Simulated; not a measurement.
# KYb2F7, PBE: a self-consistent calculation at fixed positions

Program: an electronic-structure code (development build), plane waves with its own PAW datasets. The cell matches entry 1008916 of the Crystallography Open Database, at 0.974 times its volume per atom.

## Input

Lengths are in Å, energies in eV and positions fractional. Keys for the starting density, mixing and convergence are left out.

```yaml
crystal:
  lattice:
    - [6.469723, 0.0, 0.0]
    - [0.0, 4.179354, 0.0]
    - [-2.789731, 0.0, 5.735031]
  atoms:
    - { symbol: K, position: [0.5, 0.5, 0.0] }
    - { symbol: Yb, position: [0.1922, 0.0, 0.3088] }
    - { symbol: Yb, position: [0.8078, 0.0, 0.6912] }
    - { symbol: F, position: [0.543, 0.0, 0.329] }
    - { symbol: F, position: [0.457, 0.0, 0.671] }
    - { symbol: F, position: [0.1674, 0.0, 0.9546] }
    - { symbol: F, position: [0.8326, 0.0, 0.0454] }
    - { symbol: F, position: [0.2112, 0.5, 0.2932] }
    - { symbol: F, position: [0.7888, 0.5, 0.7068] }
    - { symbol: F, position: [0.0, 0.8928, 0.5] }
kpoints:
  mp_grid: { grid: [3, 4, 3], shift: [0.5, 0.0, 0.0] }
magnetization:
  spin_polarized: false
scf:
  occupations: { method: fermi_dirac }
  lower_state_search: "off"
hamiltonian:
  pseudopotentials: { kind: paw }
  xc: pbe
basis:
  ecutwfc: 420
```

## Result

- Free energy: -34801.3524 eV per cell, -3480.1352 eV per atom (its zero depends on the PAW datasets)
- Energy extrapolated to zero smearing: -34801.0323 eV per cell
- Valence electrons: 106
- k-points at the start of the run: 15
- Spin: not polarised

Electrons near each atom are the smooth valence density's integral over a sphere (radii in Å: K 1.40, Yb 1.40, F 0.96). The spheres may overlap, only waves up to 11 Å⁻¹ are summed, and the values aren't ionic charges.

| Atom | Electrons |
|---|---|
| K 1 | 7.80 |
| Yb 2 | 22.25 |
| Yb 3 | 22.25 |
| F 4 | 6.75 |
| F 5 | 6.75 |
| F 6 | 6.75 |
| F 7 | 6.75 |
| F 8 | 6.77 |
| F 9 | 6.77 |
| F 10 | 6.76 |

Long-wave Fourier components of the smooth valence density, as the integral over the cell of the density times exp(-iG·r), in electrons:

| h k l | d, Å | Re | Im |
|---|---|---|---|
| 1 0 0 | 5.818 | 11.1 | 0.00 |
| 0 0 1 | 5.735 | -11.5 | 0.00 |
| 1 0 -1 | 5.445 | 34.4 | 0.00 |
| 0 1 0 | 4.179 | 49.3 | 3.96 |
| 1 0 1 | 3.407 | -41.4 | 0.00 |
| 1 1 0 | 3.394 | 14.2 | 3.70 |
| 1 -1 0 | 3.394 | 14.2 | -3.70 |
| 0 1 1 | 3.378 | -13.9 | -3.69 |
| 0 1 -1 | 3.378 | -13.9 | -3.69 |
| 1 1 -1 | 3.315 | 21.7 | -3.68 |
| 1 -1 -1 | 3.315 | 21.7 | 3.68 |
| 2 0 -1 | 3.225 | 29.8 | 0.00 |
| 1 0 -2 | 3.183 | -29.8 | 0.00 |
| 2 0 0 | 2.909 | -19.3 | 0.00 |

This state isn't known to be the ground state.
